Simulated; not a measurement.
# Te4Pb2, PBE with spin-orbit coupling: a self-consistent calculation at fixed positions

Program: an electronic-structure code (development build), plane waves with its own PAW datasets. The cell is a known structure type with other elements put in, then strained and with its atoms displaced. It was generated, and needn't be a real material.

## Input

Lengths are in Å, energies in eV and positions fractional. Keys for the starting density, mixing and convergence are left out.

```yaml
crystal:
  lattice:
    - [4.630964, 0.012515, 0.108457]
    - [0.012515, 4.271351, 0.078353]
    - [0.221601, 0.160092, 9.073303]
  atoms:
    - { symbol: Te, position: [0.998034, 0.00791, 0.999196] }
    - { symbol: Te, position: [0.49457, 0.514285, 0.00455] }
    - { symbol: Te, position: [0.520967, 0.01747, 0.623767] }
    - { symbol: Te, position: [0.014902, 0.523106, 0.373248] }
    - { symbol: Pb, position: [0.520746, 0.992188, 0.267586] }
    - { symbol: Pb, position: [0.014815, 0.539676, 0.728445] }
kpoints:
  mp_grid: { grid: [4, 4, 2], shift: [0.0, 0.0, 0.0] }
magnetization:
  noncollinear: true
  spin_orbit: true
scf:
  occupations: { method: fermi_dirac }
hamiltonian:
  pseudopotentials: { kind: paw_fr }
  xc: pbe
basis:
  ecutwfc: 420
```

## Result

- Free energy: -51820.8862 eV per cell, -8636.8144 eV per atom (its zero depends on the PAW datasets)
- Energy extrapolated to zero smearing: -51820.8092 eV per cell
- Valence electrons: 92
- k-points at the start of the run: 20
- Spin: spinor wavefunctions, with every site's spin moment under 0.01 μB

Electrons near each atom are the smooth valence density's integral over a sphere (radii in Å: Te 1.40, Pb 1.40). The spheres may overlap, only waves up to 11 Å⁻¹ are summed, and the values aren't ionic charges.

| Atom | Electrons |
|---|---|
| Te 1 | 14.04 |
| Te 2 | 14.04 |
| Te 3 | 14.03 |
| Te 4 | 14.03 |
| Pb 5 | 11.95 |
| Pb 6 | 11.94 |

Long-wave Fourier components of the smooth valence density, as its integral over the cell times exp(-iG·r), in electrons:

| h k l | d, Å | Re | Im |
|---|---|---|---|
| 0 0 1 | 9.061 | 5.51 | -0.59 |
| 1 0 0 | 4.627 | 0.10 | 0.59 |
| 0 0 2 | 4.531 | 4.54 | -1.07 |
| 0 1 0 | 4.269 | 0.39 | 3.82 |
| 1 0 1 | 4.203 | 0.15 | 2.37 |
| 1 0 -1 | 4.043 | -0.36 | -3.43 |
| 0 1 1 | 3.917 | 0.30 | -2.03 |
| 0 1 -1 | 3.810 | -0.22 | 1.59 |
| 1 0 2 | 3.317 | 1.55 | 16.5 |
| 0 1 2 | 3.164 | -1.92 | -16.9 |
| 1 0 -2 | 3.163 | -2.06 | -16.9 |
| 1 1 0 | 3.144 | -14.6 | 6.99 |
| 1 -1 0 | 3.131 | -15.4 | 1.70 |
| 0 1 -2 | 3.053 | 2.04 | 12.8 |

This state isn't known to be the ground state.
